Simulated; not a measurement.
# BeSr4Sb2, r2SCAN: a self-consistent calculation at fixed positions

Program: an electronic-structure code (development build), plane waves with its own PAW datasets. The cell is a known structure type with other elements put in, then strained and with its atoms displaced. It was generated, and needn't be a real material.

## Input

Lengths are in Å, energies in eV and positions fractional. Keys for the starting density, mixing and convergence are left out.

```yaml
crystal:
  lattice:
    - [2.900013, 4.718866, 0.03931]
    - [-2.801277, 4.66186, 0.072674]
    - [-0.083422, -3.029025, 8.140056]
  atoms:
    - { symbol: Be, position: [0.994265, 0.026523, 0.007671] }
    - { symbol: Sr, position: [0.378545, 0.393952, 0.126925] }
    - { symbol: Sr, position: [0.625671, 0.626543, 0.869613] }
    - { symbol: Sb, position: [0.055296, 0.096053, 0.232686] }
    - { symbol: Sb, position: [0.924338, 0.948347, 0.766583] }
    - { symbol: Sr, position: [0.212546, 0.201446, 0.627469] }
    - { symbol: Sr, position: [0.779009, 0.789728, 0.36536] }
kpoints:
  mp_grid: { grid: [4, 4, 3], shift: [0.0, 0.5, 0.5] }
magnetization:
  spin_polarized: false
scf:
  occupations: { method: fermi_dirac, width: 0.01 }
  lower_state_search: "off"
hamiltonian:
  pseudopotentials: { kind: paw }
  xc: r2scan
basis:
  ecutwfc: 500
```

## Result

- Free energy: -27312.3771 eV per cell, -3901.7682 eV per atom (its zero depends on the PAW datasets)
- Energy extrapolated to zero smearing: -27312.3766 eV per cell
- Valence electrons: 72
- k-points at the start of the run: 24
- Spin: not polarised

Electrons near each atom are the smooth valence density's integral over a sphere (radii in Å: Be 1.31, Sr 1.40, Sb 1.40). The spheres may overlap, only waves up to 11 Å⁻¹ are summed, and the values aren't ionic charges.

| Atom | Electrons |
|---|---|
| Be 1 | 3.09 |
| Sr 2 | 8.07 |
| Sr 3 | 8.07 |
| Sb 4 | 13.55 |
| Sb 5 | 13.46 |
| Sr 6 | 8.06 |
| Sr 7 | 8.05 |

Long-wave Fourier components of the smooth valence density, as its integral over the cell times exp(-iG·r), in electrons:

| h k l | d, Å | Re | Im |
|---|---|---|---|
| 0 0 1 | 8.175 | 4.83 | -0.21 |
| 1 0 0 | 4.822 | 16.1 | 1.66 |
| 0 1 0 | 4.756 | 15.9 | -2.42 |
| 1 1 -1 | 4.585 | 15.0 | -0.70 |
| 1 0 -1 | 4.560 | 1.57 | 0.78 |
| 0 1 -1 | 4.457 | 1.53 | -1.96 |
| 1 1 0 | 4.415 | 5.34 | -2.02 |
| 0 0 2 | 4.088 | -21.9 | -0.27 |
| 1 0 1 | 3.839 | -10.4 | -0.05 |
| 0 1 1 | 3.835 | -12.0 | 1.75 |
| 1 1 -2 | 3.682 | -13.8 | 1.90 |
| 1 0 -2 | 3.469 | 2.55 | -1.34 |
| 1 1 1 | 3.431 | 4.96 | 1.06 |
| 0 1 -2 | 3.402 | 2.64 | 1.37 |

This state isn't known to be the ground state.
